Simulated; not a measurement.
# Be8, a composed functional: a self-consistent calculation at fixed positions

Program: an electronic-structure code (development build), plane waves with its own PAW datasets. The cell is a known structure type with other elements put in, at an estimated volume, with no exact symmetry. It was generated, and needn't be a real material.

## Input

Lengths are in Å, energies in eV and positions fractional. Keys for the starting density, mixing and convergence are left out.

```yaml
crystal:
  lattice:
    - [2.24365913, -0.07930092, -3.56475317]
    - [-2.31643041, 4.04663478, 0.04090148]
    - [2.3501496, 0.05675442, 3.63219757]
  atoms:
    - { symbol: Be, position: [0.020981, 0.3404, 0.270342] }
    - { symbol: Be, position: [0.061714, 0.85268, 0.312539] }
    - { symbol: Be, position: [0.555231, 0.338141, 0.808984] }
    - { symbol: Be, position: [0.589129, 0.87278, 0.811387] }
    - { symbol: Be, position: [0.447677, 0.173627, 0.215262] }
    - { symbol: Be, position: [0.450439, 0.667062, 0.217999] }
    - { symbol: Be, position: [0.925367, 0.128435, 0.691118] }
    - { symbol: Be, position: [0.968456, 0.667663, 0.703658] }
kpoints:
  mp_grid: { grid: [5, 5, 5], shift: [0.0, 0.0, 0.5] }
magnetization:
  spin_polarized: false
scf:
  occupations: { method: fermi_dirac }
  lower_state_search: "off"
hamiltonian:
  pseudopotentials: { kind: paw }
  xc: { exchange: { rpbe: 0.8, slater: 0.2 }, correlation: pbe }
basis:
  ecutwfc: 420
```

## Result

- Free energy: -735.3316 eV per cell, -91.9165 eV per atom (its zero depends on the PAW datasets)
- Energy extrapolated to zero smearing: -735.3260 eV per cell
- Valence electrons: 16
- k-points at the start of the run: 63
- Spin: not polarised

Electrons near each atom are the smooth valence density's integral over a sphere (radii in Å: Be 1.31). The spheres may overlap, only waves up to 11 Å⁻¹ are summed, and the values aren't ionic charges.

| Atom | Electrons |
|---|---|
| Be 1 | 2.32 |
| Be 2 | 2.31 |
| Be 3 | 2.24 |
| Be 4 | 2.36 |
| Be 5 | 2.28 |
| Be 6 | 2.26 |
| Be 7 | 2.38 |
| Be 8 | 2.24 |

Long-wave Fourier components of the smooth valence density, as its integral over the cell times exp(-iG·r), in electrons:

| h k l | d, Å | Re | Im |
|---|---|---|---|
| 0 1 0 | 4.033 | 0.46 | -0.06 |
| 1 0 -1 | 3.595 | 0.38 | 0.01 |
| 0 0 1 | 3.544 | -0.01 | -0.11 |
| 0 1 -1 | 3.513 | -0.05 | -0.57 |
| 1 -1 0 | 3.491 | -0.13 | -0.04 |
| 1 0 0 | 3.414 | 0.10 | 0.36 |
| 1 -1 -1 | 2.735 | -0.03 | 0.04 |
| 1 1 -1 | 2.635 | 0.28 | 0.02 |
| 1 -1 1 | 2.296 | -0.07 | 0.08 |
| 0 1 1 | 2.230 | -0.07 | 0.02 |
| 1 -2 0 | 2.229 | 0.10 | 0.04 |
| 0 2 -1 | 2.206 | -0.06 | -0.09 |
| 1 1 0 | 2.169 | 0.07 | 0.13 |
| 1 0 -2 | 2.094 | 0.01 | 0.08 |

This state isn't known to be the ground state.
